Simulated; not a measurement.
# ErRh, revPBE: a self-consistent calculation at fixed positions

Program: an electronic-structure code (development build), plane waves with its own PAW datasets. The cell matches entry 1524190 of the Crystallography Open Database, at 1.006 times its volume per atom.

## Input

Lengths are in Å, energies in eV and positions fractional. Keys for the starting density, mixing and convergence are left out.

```yaml
crystal:
  lattice:
    - [3.367185, 0.0, 0.0]
    - [0.0, 3.367185, 0.0]
    - [0.0, 0.0, 3.367185]
  atoms:
    - { symbol: Er, position: [0.0, 0.0, 0.0] }
    - { symbol: Rh, position: [0.5, 0.5, 0.5] }
kpoints:
  mp_grid: { grid: [5, 5, 5], shift: [0.5, 0.5, 0.5] }
magnetization:
  spin_polarized: false
scf:
  occupations: { method: fermi_dirac, width: 0.1432 }
  lower_state_search: "off"
hamiltonian:
  pseudopotentials: { kind: paw }
  xc: revpbe
basis:
  ecutwfc: 420
```

## Result

- Free energy: -18504.0285 eV per cell, -9252.0142 eV per atom (its zero depends on the PAW datasets)
- Energy extrapolated to zero smearing: -18503.6004 eV per cell
- Valence electrons: 39
- k-points at the start of the run: 10
- Spin: not polarised

Electrons near each atom are the smooth valence density's integral over a sphere (radii in Å: Er 1.40, Rh 1.40). The spheres may overlap, only waves up to 11 Å⁻¹ are summed, and the values aren't ionic charges.

| Atom | Electrons |
|---|---|
| Er 1 | 20.18 |
| Rh 2 | 16.25 |

Long-wave Fourier components of the smooth valence density, as its integral over the cell times exp(-iG·r), in electrons:

| h k l | d, Å | Re | Im |
|---|---|---|---|
| 0 0 1 | 3.367 | 3.85 | 0.00 |
| 0 1 0 | 3.367 | 3.85 | 0.00 |
| 1 0 0 | 3.367 | 3.85 | 0.00 |
| 0 1 1 | 2.381 | 20.7 | 0.00 |
| 0 1 -1 | 2.381 | 20.7 | 0.00 |
| 1 0 1 | 2.381 | 20.7 | 0.00 |
| 1 0 -1 | 2.381 | 20.7 | 0.00 |
| 1 1 0 | 2.381 | 20.7 | 0.00 |
| 1 -1 0 | 2.381 | 20.7 | 0.00 |
| 1 1 1 | 1.944 | 3.57 | 0.00 |
| 1 1 -1 | 1.944 | 3.57 | 0.00 |
| 1 -1 1 | 1.944 | 3.57 | 0.00 |
| 1 -1 -1 | 1.944 | 3.57 | 0.00 |
| 0 0 2 | 1.684 | 13.0 | 0.00 |

This state isn't known to be the ground state.
